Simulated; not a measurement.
# NaBrSn2Ni2Co2, PBE: a self-consistent calculation at fixed positions

Program: an electronic-structure code (development build), plane waves with its own PAW datasets. The cell is a stack of two films. It was generated, and needn't be a real material.

## Input

Lengths are in Å, energies in eV and positions fractional. Keys for the starting density, mixing and convergence are left out.

```yaml
crystal:
  lattice:
    - [4.117849, 0.112812, -0.060086]
    - [1.961224, -3.562269, 0.003609]
    - [-0.12542, -0.08111, 8.52661]
  atoms:
    - { symbol: Na, position: [0.785031, 0.491175, 0.104998] }
    - { symbol: Br, position: [0.456086, 0.131585, 0.290967] }
    - { symbol: Sn, position: [0.687168, 0.801205, 0.493371] }
    - { symbol: Sn, position: [0.983847, 0.145486, 0.777167] }
    - { symbol: Ni, position: [0.667941, 0.82387, 0.77424] }
    - { symbol: Ni, position: [0.96305, 0.174868, 0.471345] }
    - { symbol: Co, position: [0.348981, 0.507071, 0.916399] }
    - { symbol: Co, position: [0.323538, 0.496853, 0.624385] }
kpoints:
  mp_grid: { grid: [5, 5, 2], shift: [0.0, 0.5, 0.5] }
magnetization:
  spin_polarized: false
scf:
  occupations: { method: fermi_dirac }
  lower_state_search: "off"
hamiltonian:
  pseudopotentials: { kind: paw }
  xc: pbe
basis:
  ecutwfc: 420
```

## Result

- Free energy: -38243.8804 eV per cell, -4780.4851 eV per atom (its zero depends on the PAW datasets)
- Energy extrapolated to zero smearing: -38243.7406 eV per cell
- Valence electrons: 114
- k-points at the start of the run: 25
- Spin: not polarised

Electrons near each atom are the smooth valence density's integral over a sphere (radii in Å: Na 1.40, Br 1.40, Sn 1.40, Ni 1.38, Co 1.39). The spheres may overlap, only waves up to 11 Å⁻¹ are summed, and the values aren't ionic charges.

| Atom | Electrons |
|---|---|
| Na 1 | 8.46 |
| Br 2 | 6.58 |
| Sn 3 | 13.22 |
| Sn 4 | 12.77 |
| Ni 5 | 18.22 |
| Ni 6 | 18.16 |
| Co 7 | 16.59 |
| Co 8 | 16.89 |

Long-wave Fourier components of the smooth valence density, as its integral over the cell times exp(-iG·r), in electrons:

| h k l | d, Å | Re | Im |
|---|---|---|---|
| 0 0 1 | 8.523 | -17.4 | 34.7 |
| 0 0 2 | 4.261 | 5.70 | 7.53 |
| 1 0 0 | 3.660 | -3.37 | 8.44 |
| 0 1 0 | 3.614 | -10.0 | -1.21 |
| 1 1 0 | 3.494 | 2.04 | -1.38 |
| 1 0 -1 | 3.406 | -15.2 | 1.61 |
| 0 1 1 | 3.349 | -25.7 | 2.29 |
| 1 0 1 | 3.322 | -5.58 | -11.1 |
| 0 1 -1 | 3.307 | -4.86 | 9.48 |
| 1 1 -1 | 3.251 | 12.4 | 2.71 |
| 1 1 1 | 3.215 | -9.83 | 6.74 |
| 0 0 3 | 2.841 | -21.2 | -9.46 |
| 1 0 -2 | 2.825 | 8.30 | -6.15 |
| 0 1 2 | 2.781 | -9.30 | 6.59 |

This state isn't known to be the ground state.
